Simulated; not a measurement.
# Sc2N2, r2SCAN: a self-consistent calculation at fixed positions

Program: an electronic-structure code (development build), plane waves with its own PAW datasets. The cell is strained, with displaced atoms. It was generated, and needn't be a real material.

## Input

Lengths are in Å, energies in eV and positions fractional. Keys for the starting density, mixing and convergence are left out.

```yaml
crystal:
  lattice:
    - [-2.299201, 4.504274, 2.376475]
    - [2.156662, 0.00418, 2.225575]
    - [2.220914, 2.243029, -0.060072]
  atoms:
    - { symbol: Sc, position: [0.243721, 0.767791, 0.519524] }
    - { symbol: Sc, position: [0.739122, 0.234029, 0.518991] }
    - { symbol: "N", position: [0.007506, 0.010333, 0.982739] }
    - { symbol: "N", position: [0.496858, 0.498583, 0.986666] }
kpoints:
  mp_grid: { grid: [4, 7, 7], shift: [0.0, 0.0, 0.5] }
magnetization:
  spin_polarized: false
scf:
  occupations: { method: fermi_dirac }
  lower_state_search: "off"
hamiltonian:
  pseudopotentials: { kind: paw }
  xc: r2scan
basis:
  ecutwfc: 500
```

## Result

- Free energy: -5059.3607 eV per cell, -1264.8402 eV per atom (its zero depends on the PAW datasets)
- Energy extrapolated to zero smearing: -5059.3604 eV per cell
- Valence electrons: 32
- k-points at the start of the run: 99
- Spin: not polarised

Electrons near each atom are the smooth valence density's integral over a sphere (radii in Å: Sc 1.40, N 1.02). The spheres may overlap, only waves up to 11 Å⁻¹ are summed, and the values aren't ionic charges.

| Atom | Electrons |
|---|---|
| Sc 1 | 9.99 |
| Sc 2 | 9.89 |
| N 3 | 4.96 |
| N 4 | 4.97 |

Long-wave Fourier components of the smooth valence density, as the integral over the cell of the density times exp(-iG·r), in electrons:

| h k l | d, Å | Re | Im |
|---|---|---|---|
| 1 0 0 | 5.325 | -0.25 | -0.33 |
| 1 0 1 | 2.719 | 0.19 | -0.14 |
| 0 1 0 | 2.700 | 1.22 | -0.24 |
| 2 0 0 | 2.663 | -4.94 | -1.41 |
| 0 1 1 | 2.647 | -1.20 | -0.01 |
| 0 0 1 | 2.645 | -4.93 | 1.99 |
| 1 1 1 | 2.553 | -4.78 | 1.13 |
| 1 -1 0 | 2.547 | -4.80 | -0.56 |
| 1 1 0 | 2.290 | 14.9 | 0.23 |
| 2 0 1 | 2.247 | 14.6 | 0.24 |
| 1 -1 -1 | 2.221 | 14.1 | 1.21 |
| 1 0 -1 | 2.127 | 0.08 | -0.19 |
| 2 1 1 | 2.065 | 1.18 | -0.42 |
| 2 -1 0 | 2.034 | -0.65 | -0.20 |

This state isn't known to be the ground state.
